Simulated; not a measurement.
# C8H6, r2SCAN: a self-consistent calculation at fixed positions

Program: an electronic-structure code (development build), plane waves with its own PAW datasets. The system is an isolated atom, molecule or cluster in a periodic box.

## Input

Lengths are in Å, energies in eV and positions fractional. Keys for the starting density, mixing and convergence are left out.

```yaml
crystal:
  lattice:
    - [17.633119, 0.0, 0.0]
    - [0.0, 11.295257, 0.0]
    - [0.0, 0.0, 14.846468]
  atoms:
    - { symbol: C, position: [0.518745759, 0.504849062, 0.428194333] }
    - { symbol: C, position: [0.597735023, 0.520711732, 0.400491658] }
    - { symbol: C, position: [0.653190364, 0.529546518, 0.477286604] }
    - { symbol: C, position: [0.626659309, 0.528987558, 0.557605352] }
    - { symbol: C, position: [0.557949985, 0.508930051, 0.581526102] }
    - { symbol: C, position: [0.503488335, 0.497494194, 0.521724542] }
    - { symbol: C, position: [0.417485052, 0.470408031, 0.535809711] }
    - { symbol: C, position: [0.349757024, 0.467336103, 0.55080987] }
    - { symbol: H, position: [0.483084664, 0.49316864, 0.37508374] }
    - { symbol: H, position: [0.620587239, 0.533923285, 0.344469524] }
    - { symbol: H, position: [0.709968737, 0.547229826, 0.456311603] }
    - { symbol: H, position: [0.675038557, 0.533253659, 0.607095392] }
    - { symbol: H, position: [0.533194311, 0.49567457, 0.655530476] }
    - { symbol: H, position: [0.290031263, 0.452770174, 0.57647047] }
kpoints:
  mp_grid: { grid: [1, 1, 1], shift: [0.0, 0.0, 0.0] }
magnetization:
  spin_polarized: false
scf:
  occupations: { method: fermi_dirac, width: 0.0507 }
  lower_state_search: "off"
hamiltonian:
  pseudopotentials: { kind: paw }
  xc: r2scan
basis:
  ecutwfc: 500
```

## Result

- Free energy: -2103.6561 eV per cell, -150.2612 eV per atom (its zero depends on the PAW datasets)
- Energy extrapolated to zero smearing: -2103.6561 eV per cell
- Valence electrons: 38
- k-points at the start of the run: 1
- Spin: not polarised

Electrons near each atom are the smooth valence density's integral over a sphere (radii in Å: C 1.06, H 0.66). The spheres may overlap, only waves up to 11 Å⁻¹ are summed, and the values aren't ionic charges.

| Atom | Electrons |
|---|---|
| C 1 | 4.61 |
| C 2 | 4.57 |
| C 3 | 4.78 |
| C 4 | 5.12 |
| C 5 | 4.98 |
| C 6 | 4.75 |
| C 7 | 4.44 |
| C 8 | 4.42 |
| H 9 | 0.97 |
| H 10 | 1.10 |
| H 11 | 0.91 |
| H 12 | 0.84 |
| H 13 | 0.76 |
| H 14 | 0.77 |

Long-wave Fourier components of the smooth valence density, as its integral over the cell times exp(-iG·r), in electrons:

| h k l | d, Å | Re | Im |
|---|---|---|---|
| 1 0 0 | 17.633 | -29.2 | 6.72 |
| 0 0 1 | 14.847 | -33.4 | 1.49 |
| 1 0 1 | 11.357 | 27.6 | -6.23 |
| 1 0 -1 | 11.357 | 23.4 | -4.74 |
| 0 1 0 | 11.295 | -36.0 | 1.01 |
| 1 1 0 | 9.511 | 24.5 | -7.05 |
| 1 -1 0 | 9.511 | 30.9 | -5.78 |
| 0 1 1 | 8.989 | 32.4 | -2.17 |
| 0 1 -1 | 8.989 | 31.0 | 0.60 |
| 2 0 0 | 8.817 | 10.5 | -9.33 |
| 1 1 1 | 8.009 | -23.8 | 6.14 |
| 1 1 -1 | 8.009 | -18.9 | 5.28 |
| 1 -1 1 | 8.009 | -28.6 | 5.74 |
| 1 -1 -1 | 8.009 | -25.6 | 3.83 |

This state isn't known to be the ground state.
